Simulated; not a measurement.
# Tb2Cs2Hg2Se6, r2SCAN +U: a self-consistent calculation at fixed positions

Program: an electronic-structure code (development build), plane waves with its own PAW datasets. The cell is a known structure type with other elements put in, at an estimated volume. It was generated, and needn't be a real material.

## Input

Lengths are in Å, energies in eV and positions fractional. Keys for the starting density, mixing and convergence are left out.

```yaml
crystal:
  lattice:
    - [4.289961, 0.0, 0.0]
    - [2.144981, -7.96938, 0.0]
    - [0.0, 0.0, -11.184586]
  atoms:
    - { symbol: Tb, position: [0.0, 0.0, 0.0] }
    - { symbol: Tb, position: [0.0, 0.0, 0.5] }
    - { symbol: Cs, position: [0.74256, 0.51488, 0.75] }
    - { symbol: Cs, position: [0.25744, 0.48512, 0.25] }
    - { symbol: Hg, position: [0.45839, 0.08322, 0.75] }
    - { symbol: Hg, position: [0.54161, 0.91678, 0.25] }
    - { symbol: Se, position: [0.3793, 0.2414, 0.95402] }
    - { symbol: Se, position: [0.6207, 0.7586, 0.45402] }
    - { symbol: Se, position: [0.6207, 0.7586, 0.04598] }
    - { symbol: Se, position: [0.3793, 0.2414, 0.54598] }
    - { symbol: Se, position: [0.05984, 0.88032, 0.75] }
    - { symbol: Se, position: [0.94016, 0.11968, 0.25] }
kpoints:
  mp_grid: { grid: [4, 3, 2], shift: [0.0, 0.0, 0.5] }
magnetization:
  spin_polarized: false
scf:
  occupations: { method: fermi_dirac }
hamiltonian:
  pseudopotentials: { kind: paw }
  xc: r2scan
  hubbard:
    projectors: all-electron-ortho-atomic
    sites: [{ species: Tb, l: f, u_eff: 3.0 }]
basis:
  ecutwfc: 500
```

## Result

- Free energy: -91815.0866 eV per cell, -7651.2572 eV per atom (its zero depends on the PAW datasets)
- Energy extrapolated to zero smearing: -91815.0809 eV per cell
- Valence electrons: 192
- k-points at the start of the run: 7
- Spin: not polarised

Electrons near each atom are the smooth valence density's integral over a sphere (radii in Å: Tb 1.40, Cs 1.40, Hg 1.40, Se 1.40). The spheres may overlap, only waves up to 11 Å⁻¹ are summed, and the values aren't ionic charges.

| Atom | Electrons |
|---|---|
| Tb 1 | 16.60 |
| Tb 2 | 16.60 |
| Cs 3 | 6.69 |
| Cs 4 | 6.69 |
| Hg 5 | 18.68 |
| Hg 6 | 18.68 |
| Se 7 | 15.08 |
| Se 8 | 15.08 |
| Se 9 | 15.08 |
| Se 10 | 15.08 |
| Se 11 | 15.12 |
| Se 12 | 15.12 |

Eigenvalues of the Hubbard occupation matrices (for one spin):

- Tb 1 4f: 0.01 0.04 0.06 1.00 1.00 1.00 1.00
- Tb 2 4f: 0.01 0.04 0.06 1.00 1.00 1.00 1.00

Long-wave Fourier components of the smooth valence density, as its integral over the cell times exp(-iG·r), in electrons:

| h k l | d, Å | Re | Im |
|---|---|---|---|
| 0 1 0 | 7.969 | 77.0 | 0.00 |
| 0 1 1 | 6.490 | 13.2 | 0.00 |
| 0 1 -1 | 6.490 | -13.2 | 0.00 |
| 0 0 2 | 5.592 | 4.20 | 0.00 |
| 0 1 2 | 4.578 | -4.98 | 0.00 |
| 0 1 -2 | 4.578 | -4.98 | 0.00 |
| 1 0 0 | 4.143 | -15.7 | 0.00 |
| 1 1 0 | 4.143 | -15.7 | 0.00 |
| 0 2 0 | 3.985 | 2.57 | 0.00 |
| 1 0 1 | 3.885 | 17.9 | 0.00 |
| 1 0 -1 | 3.885 | -17.9 | 0.00 |
| 1 1 1 | 3.885 | -17.9 | 0.00 |
| 1 1 -1 | 3.885 | 17.9 | 0.00 |
| 0 2 1 | 3.754 | 3.51 | 0.00 |

This state isn't known to be the ground state.
